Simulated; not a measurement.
# Ni12Sb4, PBE: a self-consistent calculation at fixed positions

Program: an electronic-structure code (development build), plane waves with its own PAW datasets. The cell is a known structure type with other elements put in, then strained and with its atoms displaced. It was generated, and needn't be a real material.

## Input

Lengths are in Å, energies in eV and positions fractional. Keys for the starting density, mixing and convergence are left out.

```yaml
crystal:
  lattice:
    - [6.114936, 0.0211, -0.040875]
    - [0.026308, 7.604151, 0.057946]
    - [-0.035365, 0.040208, 5.237334]
  atoms:
    - { symbol: Ni, position: [0.027424, 0.246878, 0.8734] }
    - { symbol: Ni, position: [0.479758, 0.755333, 0.383591] }
    - { symbol: Ni, position: [0.520241, 0.248459, 0.634855] }
    - { symbol: Ni, position: [0.965115, 0.745573, 0.127112] }
    - { symbol: Sb, position: [0.885698, 0.253802, 0.458909] }
    - { symbol: Sb, position: [0.610529, 0.749088, 0.950061] }
    - { symbol: Sb, position: [0.386921, 0.244234, 0.040157] }
    - { symbol: Sb, position: [0.119037, 0.74981, 0.525405] }
    - { symbol: Ni, position: [0.177465, 0.066961, 0.323847] }
    - { symbol: Ni, position: [0.323811, 0.938921, 0.833018] }
    - { symbol: Ni, position: [0.681936, 0.436037, 0.159523] }
    - { symbol: Ni, position: [0.825842, 0.566713, 0.66675] }
    - { symbol: Ni, position: [0.819195, 0.939933, 0.671002] }
    - { symbol: Ni, position: [0.66688, 0.067531, 0.165886] }
    - { symbol: Ni, position: [0.320361, 0.567556, 0.84193] }
    - { symbol: Ni, position: [0.176041, 0.436114, 0.338795] }
kpoints:
  mp_grid: { grid: [3, 3, 4], shift: [0.0, 0.5, 0.0] }
magnetization:
  spin_polarized: false
scf:
  occupations: { method: fermi_dirac }
  lower_state_search: "off"
hamiltonian:
  pseudopotentials: { kind: paw }
  xc: pbe
basis:
  ecutwfc: 420
```

## Result

- Free energy: -96009.3778 eV per cell, -6000.5861 eV per atom (its zero depends on the PAW datasets)
- Energy extrapolated to zero smearing: -96009.2042 eV per cell
- Valence electrons: 276
- k-points at the start of the run: 19
- Spin: not polarised

Electrons near each atom are the smooth valence density's integral over a sphere (radii in Å: Ni 1.38, Sb 1.40). The spheres may overlap, only waves up to 11 Å⁻¹ are summed, and the values aren't ionic charges.

| Atom | Electrons |
|---|---|
| Ni 1 | 17.61 |
| Ni 2 | 17.54 |
| Ni 3 | 17.58 |
| Ni 4 | 17.66 |
| Sb 5 | 13.66 |
| Sb 6 | 13.68 |
| Sb 7 | 13.75 |
| Sb 8 | 13.68 |
| Ni 9 | 17.67 |
| Ni 10 | 17.64 |
| Ni 11 | 17.64 |
| Ni 12 | 17.61 |
| Ni 13 | 17.58 |
| Ni 14 | 17.70 |
| Ni 15 | 17.65 |
| Ni 16 | 17.62 |

Long-wave Fourier components of the smooth valence density, as its integral over the cell times exp(-iG·r), in electrons:

| h k l | d, Å | Re | Im |
|---|---|---|---|
| 0 1 0 | 7.603 | 0.94 | -0.69 |
| 1 0 0 | 6.114 | -1.24 | 0.02 |
| 0 0 1 | 5.237 | 1.63 | 0.86 |
| 1 1 0 | 4.781 | -4.97 | -1.32 |
| 1 -1 0 | 4.748 | -2.00 | -0.68 |
| 0 1 1 | 4.344 | -8.73 | -1.13 |
| 0 1 -1 | 4.282 | 9.39 | -2.22 |
| 1 0 -1 | 4.004 | -16.1 | 2.68 |
| 1 0 1 | 3.951 | -17.2 | -1.50 |
| 0 2 0 | 3.802 | -19.5 | -3.70 |
| 1 -1 -1 | 3.553 | 14.5 | -3.91 |
| 1 1 -1 | 3.533 | -10.1 | -0.81 |
| 1 1 1 | 3.529 | -10.2 | 0.85 |
| 1 -1 1 | 3.483 | 9.63 | -1.62 |

This state isn't known to be the ground state.
